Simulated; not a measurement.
# Ge4Rh4Lu4, r2SCAN +U: a self-consistent calculation at fixed positions

Program: an electronic-structure code (development build), plane waves with its own PAW datasets. The cell is strained, with displaced atoms. It was generated, and needn't be a real material.

## Input

Lengths are in Å, energies in eV and positions fractional. Keys for the starting density, mixing and convergence are left out.

```yaml
crystal:
  lattice:
    - [6.989818, 0.246703, -0.156979]
    - [0.154409, 4.173077, 0.012014]
    - [-0.17462, 0.021353, 7.648727]
  atoms:
    - { symbol: Ge, position: [0.789101, 0.242788, 0.601433] }
    - { symbol: Ge, position: [0.713583, 0.753495, 0.102872] }
    - { symbol: Ge, position: [0.292337, 0.239922, 0.890852] }
    - { symbol: Ge, position: [0.214337, 0.751746, 0.393182] }
    - { symbol: Rh, position: [0.152683, 0.263169, 0.564466] }
    - { symbol: Rh, position: [0.345135, 0.749561, 0.057588] }
    - { symbol: Rh, position: [0.663864, 0.238429, 0.941516] }
    - { symbol: Rh, position: [0.84341, 0.761761, 0.437741] }
    - { symbol: Lu, position: [0.509586, 0.248853, 0.303478] }
    - { symbol: Lu, position: [0.98429, 0.750588, 0.804474] }
    - { symbol: Lu, position: [0.005087, 0.241567, 0.196094] }
    - { symbol: Lu, position: [0.494535, 0.757336, 0.703357] }
kpoints:
  mp_grid: { grid: [3, 4, 3], shift: [0.0, 0.0, 0.5] }
magnetization:
  spin_polarized: false
scf:
  occupations: { method: methfessel_paxton, width: 0.0648 }
  lower_state_search: "off"
hamiltonian:
  pseudopotentials: { kind: paw }
  xc: r2scan
  hubbard:
    projectors: all-electron-ortho-atomic
    sites: [{ species: Rh, l: d, u_eff: 3.27 }]
basis:
  ecutwfc: 500
```

## Result

- Free energy: -101850.6670 eV per cell, -8487.5556 eV per atom (its zero depends on the PAW datasets)
- Energy extrapolated to zero smearing: -101850.6663 eV per cell
- Valence electrons: 224
- k-points at the start of the run: 19
- Spin: not polarised

Electrons near each atom are the smooth valence density's integral over a sphere (radii in Å: Ge 1.40, Rh 1.40, Lu 1.40). The spheres may overlap, only waves up to 11 Å⁻¹ are summed, and the values aren't ionic charges.

| Atom | Electrons |
|---|---|
| Ge 1 | 13.27 |
| Ge 2 | 13.31 |
| Ge 3 | 13.25 |
| Ge 4 | 13.19 |
| Rh 5 | 16.49 |
| Rh 6 | 16.51 |
| Rh 7 | 16.54 |
| Rh 8 | 16.51 |
| Lu 9 | 22.82 |
| Lu 10 | 22.87 |
| Lu 11 | 22.85 |
| Lu 12 | 22.84 |

Eigenvalues of the Hubbard occupation matrices (for one spin):

- Rh 5 4d: 0.81 0.83 0.86 0.87 0.89
- Rh 6 4d: 0.82 0.83 0.85 0.87 0.89
- Rh 7 4d: 0.82 0.83 0.86 0.87 0.89
- Rh 8 4d: 0.82 0.83 0.85 0.87 0.89

Long-wave Fourier components of the smooth valence density, as the integral over the cell of the density times exp(-iG·r), in electrons:

| h k l | d, Å | Re | Im |
|---|---|---|---|
| 0 0 1 | 7.643 | 1.34 | 0.62 |
| 1 0 0 | 6.971 | 0.41 | 2.87 |
| 1 0 -1 | 5.271 | -11.3 | 0.88 |
| 1 0 1 | 5.037 | -11.1 | 0.31 |
| 0 1 0 | 4.165 | 4.64 | 0.10 |
| 0 0 2 | 3.821 | -13.7 | 1.71 |
| 1 1 0 | 3.695 | -0.69 | 1.56 |
| 0 1 1 | 3.670 | -25.8 | 1.24 |
| 0 1 -1 | 3.645 | 28.2 | 1.42 |
| 2 0 0 | 3.485 | 17.5 | 2.96 |
| 1 -1 0 | 3.466 | -0.39 | 2.98 |
| 1 0 -2 | 3.417 | -8.02 | 2.45 |
| 1 1 -1 | 3.349 | 2.95 | 2.24 |
| 1 1 1 | 3.305 | 4.12 | -6.02 |

This state isn't known to be the ground state.
